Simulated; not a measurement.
# Bi4O10In2, a composed functional: a self-consistent calculation at fixed positions

Program: an electronic-structure code (development build), plane waves with its own PAW datasets. The cell is a known structure type with other elements put in, at an estimated volume. It was generated, and needn't be a real material.

## Input

Lengths are in Å, energies in eV and positions fractional. Keys for the starting density, mixing and convergence are left out.

```yaml
crystal:
  lattice:
    - [0.0, 5.617003, 0.0]
    - [8.010339, -2.808501, 0.0]
    - [0.0, 0.0, -5.497361]
  atoms:
    - { symbol: Bi, position: [0.38585, 0.33554, 0.75] }
    - { symbol: Bi, position: [0.61415, 0.66446, 0.25] }
    - { symbol: Bi, position: [0.05031, 0.66446, 0.75] }
    - { symbol: Bi, position: [0.94969, 0.33554, 0.25] }
    - { symbol: O, position: [0.579, 0.0, 0.471] }
    - { symbol: O, position: [0.421, 0.0, 0.971] }
    - { symbol: O, position: [0.2638, 0.1916, 0.334] }
    - { symbol: O, position: [0.7362, 0.8084, 0.834] }
    - { symbol: O, position: [0.0722, 0.8084, 0.334] }
    - { symbol: O, position: [0.9278, 0.1916, 0.834] }
    - { symbol: In, position: [0.6862, 0.0, 0.7874] }
    - { symbol: In, position: [0.3138, 0.0, 0.2874] }
    - { symbol: O, position: [0.735, 0.506, 0.525] }
    - { symbol: O, position: [0.265, 0.494, 0.025] }
    - { symbol: O, position: [0.229, 0.494, 0.525] }
    - { symbol: O, position: [0.771, 0.506, 0.025] }
kpoints:
  mp_grid: { grid: [4, 3, 4], shift: [0.0, 0.0, 0.0] }
magnetization:
  spin_polarized: false
scf:
  occupations: { method: fermi_dirac }
  lower_state_search: "off"
hamiltonian:
  pseudopotentials: { kind: paw }
  xc: { exchange: r2scan, correlation: pbe }
basis:
  ecutwfc: 500
```

## Result

- Free energy: -66532.0934 eV per cell, -4158.2558 eV per atom (its zero depends on the PAW datasets)
- Energy extrapolated to zero smearing: -66531.9041 eV per cell
- Valence electrons: 146
- k-points at the start of the run: 21
- Spin: not polarised

Electrons near each atom are the smooth valence density's integral over a sphere (radii in Å: Bi 1.40, O 0.95, In 1.40). The spheres may overlap, only waves up to 11 Å⁻¹ are summed, and the values aren't ionic charges.

| Atom | Electrons |
|---|---|
| Bi 1 | 12.53 |
| Bi 2 | 12.53 |
| Bi 3 | 12.53 |
| Bi 4 | 12.53 |
| O 5 | 5.90 |
| O 6 | 5.90 |
| O 7 | 5.77 |
| O 8 | 5.77 |
| O 9 | 5.77 |
| O 10 | 5.77 |
| In 11 | 13.56 |
| In 12 | 13.56 |
| O 13 | 5.69 |
| O 14 | 5.69 |
| O 15 | 5.69 |
| O 16 | 5.69 |

Long-wave Fourier components of the smooth valence density, as its integral over the cell times exp(-iG·r), in electrons:

| h k l | d, Å | Re | Im |
|---|---|---|---|
| 0 1 0 | 8.010 | -6.94 | 0.00 |
| 1 0 0 | 5.301 | -3.93 | 0.00 |
| 1 -1 0 | 5.301 | -3.93 | 0.00 |
| 0 2 0 | 4.005 | 14.9 | 0.00 |
| 1 -2 0 | 3.870 | -27.3 | 0.00 |
| 1 1 0 | 3.870 | -27.3 | 0.00 |
| 1 0 1 | 3.816 | -9.17 | 6.31 |
| 1 0 -1 | 3.816 | 9.17 | 6.31 |
| 1 -1 1 | 3.816 | -9.17 | 6.31 |
| 1 -1 -1 | 3.816 | 9.17 | 6.31 |
| 1 -2 1 | 3.165 | -42.1 | -2.83 |
| 1 -2 -1 | 3.165 | 42.1 | -2.83 |
| 1 1 1 | 3.165 | -42.1 | -2.83 |
| 1 1 -1 | 3.165 | 42.1 | -2.83 |

This state isn't known to be the ground state.
